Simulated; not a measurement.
# CoO3La, PBEsol +U: a self-consistent calculation at fixed positions

Program: an electronic-structure code (development build), plane waves with its own PAW datasets. The cell is a known structure type with other elements put in, at an estimated volume. It was generated, and needn't be a real material.

## Input

Lengths are in Å, energies in eV and positions fractional. Keys for the starting density, mixing and convergence are left out.

```yaml
crystal:
  lattice:
    - [3.8228724, 0.0, 0.0]
    - [0.0, 3.8228724, 0.0]
    - [0.0, 0.0, 3.8228724]
  atoms:
    - { symbol: Co, position: [0.0, 0.0, 0.0], spin: 4.0 }
    - { symbol: O, position: [0.5, 0.0, 0.0] }
    - { symbol: O, position: [0.0, 0.5, 0.0] }
    - { symbol: O, position: [0.0, 0.0, 0.5] }
    - { symbol: La, position: [0.5, 0.5, 0.5] }
kpoints:
  mp_grid: { grid: [5, 5, 5], shift: [0.0, 0.0, 0.0] }
magnetization:
  spin_polarized: true
scf:
  occupations: { method: fermi_dirac }
hamiltonian:
  pseudopotentials: { kind: paw }
  xc: pbesol
  hubbard:
    projectors: all-electron-ortho-atomic
    sites: [{ species: Co, l: d, u_eff: 6.95 }]
basis:
  ecutwfc: 420
```

## Result

- Free energy: -12937.3036 eV per cell, -2587.4607 eV per atom (its zero depends on the PAW datasets)
- Energy extrapolated to zero smearing: -12937.2868 eV per cell
- Valence electrons: 46
- k-points at the start of the run: 63 (the crystal's symmetry wasn't imposed)
- Spin: collinear
- Total spin moment of the cell: about 2.0 μB

Electrons near each atom are the smooth valence density's integral over a sphere (radii in Å: Co 1.39, O 0.95, La 1.40). The spheres may overlap, only waves up to 11 Å⁻¹ are summed, and the values aren't ionic charges. The spin moments are the program's own, from other spheres that don't overlap.

| Atom | Electrons | Spin moment, μB |
|---|---|---|
| Co 1 | 17.80 | 2.11 |
| O 2 | 5.69 | -0.10 |
| O 3 | 5.69 | -0.10 |
| O 4 | 5.69 | -0.10 |
| La 5 | 8.16 | 0.01 |

Eigenvalues of the Hubbard occupation matrices (spin up; spin down):

- Co 1 3d: 0.86 0.86 0.99 0.99 1.00; 0.07 0.19 0.19 0.99 0.99

Long-wave Fourier components of the smooth valence density, as its integral over the cell times exp(-iG·r), in electrons:

| h k l | d, Å | Re | Im |
|---|---|---|---|
| 0 0 1 | 3.823 | 13.1 | 0.00 |
| 0 1 0 | 3.823 | 13.1 | 0.00 |
| 1 0 0 | 3.823 | 13.1 | 0.00 |
| 0 1 1 | 2.703 | 10.9 | 0.00 |
| 0 1 -1 | 2.703 | 10.8 | 0.00 |
| 1 0 1 | 2.703 | 10.9 | 0.00 |
| 1 0 -1 | 2.703 | 10.8 | 0.00 |
| 1 1 0 | 2.703 | 10.9 | 0.00 |
| 1 -1 0 | 2.703 | 10.8 | 0.00 |
| 1 1 1 | 2.207 | -1.91 | 0.00 |
| 1 1 -1 | 2.207 | -1.98 | 0.00 |
| 1 -1 1 | 2.207 | -1.98 | 0.00 |
| 1 -1 -1 | 2.207 | -1.98 | 0.00 |
| 0 0 2 | 1.911 | 18.7 | 0.00 |

This state isn't known to be the ground state.
